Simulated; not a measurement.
# Os4As8, r2SCAN: a self-consistent calculation at fixed positions

Program: an electronic-structure code (development build), plane waves with its own PAW datasets. The cell is a slab in vacuum. It was generated, and needn't be a real material.

## Input

Lengths are in Å, energies in eV and positions fractional. Keys for the starting density, mixing and convergence are left out.

```yaml
crystal:
  lattice:
    - [5.697523, 0.0, 0.0]
    - [0.00459, 6.259797, 0.0]
    - [0.0, 0.0, 21.87063475]
  atoms:
    - { symbol: Os, position: [0.004453, 0.998346, 0.46107289] }
    - { symbol: Os, position: [0.003648, 0.025204, 0.60394341] }
    - { symbol: Os, position: [0.477848, 0.503522, 0.40213464] }
    - { symbol: Os, position: [0.496928, 0.516353, 0.53328176] }
    - { symbol: As, position: [0.183615, 0.372019, 0.45995313] }
    - { symbol: As, position: [0.197603, 0.367986, 0.60786717] }
    - { symbol: As, position: [0.791105, 0.67139, 0.46193172] }
    - { symbol: As, position: [0.808826, 0.643941, 0.61135102] }
    - { symbol: As, position: [0.681094, 0.162151, 0.38864899] }
    - { symbol: As, position: [0.677089, 0.171341, 0.53608378] }
    - { symbol: As, position: [0.2947, 0.868379, 0.40493994] }
    - { symbol: As, position: [0.291869, 0.880357, 0.53091112] }
kpoints:
  mp_grid: { grid: [3, 3, 1], shift: [0.0, 0.0, 0.0] }
magnetization:
  spin_polarized: false
scf:
  occupations: { method: fermi_dirac }
  lower_state_search: "off"
hamiltonian:
  pseudopotentials: { kind: paw }
  xc: r2scan
efield:
  axis: 3
  dipole_correction: true
  amplitude: -0.126
basis:
  ecutwfc: 500
```

## Result

- Free energy: -84500.3159 eV per cell, -7041.6930 eV per atom (its zero depends on the PAW datasets)
- Energy extrapolated to zero smearing: -84500.1651 eV per cell
- Valence electrons: 184
- k-points at the start of the run: 5
- Spin: not polarised

Electrons near each atom are the smooth valence density's integral over a sphere (radii in Å: Os 1.40, As 1.40). The spheres may overlap, only waves up to 11 Å⁻¹ are summed, and the values aren't ionic charges.

| Atom | Electrons |
|---|---|
| Os 1 | 15.23 |
| Os 2 | 14.71 |
| Os 3 | 14.99 |
| Os 4 | 14.99 |
| As 5 | 14.33 |
| As 6 | 13.99 |
| As 7 | 14.27 |
| As 8 | 13.84 |
| As 9 | 13.94 |
| As 10 | 14.10 |
| As 11 | 14.28 |
| As 12 | 14.29 |

Long-wave Fourier components of the smooth valence density, as the integral over the cell of the density times exp(-iG·r), in electrons:

| h k l | d, Å | Re | Im |
|---|---|---|---|
| 0 0 1 | 21.871 | -161 | -0.07 |
| 0 0 2 | 10.935 | 102 | 1.73 |
| 0 0 3 | 7.290 | -32.8 | -5.11 |
| 0 1 0 | 6.260 | -0.85 | -1.74 |
| 0 1 1 | 6.018 | 0.47 | -2.92 |
| 0 1 -1 | 6.018 | 0.31 | 4.09 |
| 1 0 0 | 5.697 | -0.53 | -3.87 |
| 1 0 1 | 5.513 | 0.54 | 21.0 |
| 1 0 -1 | 5.513 | 1.77 | -12.6 |
| 0 0 4 | 5.468 | -19.5 | 8.58 |
| 0 1 2 | 5.433 | -0.74 | 6.54 |
| 0 1 -2 | 5.433 | 2.15 | -2.31 |
| 1 0 2 | 5.053 | -0.89 | -27.2 |
| 1 0 -2 | 5.053 | -4.25 | 17.8 |

This state isn't known to be the ground state.
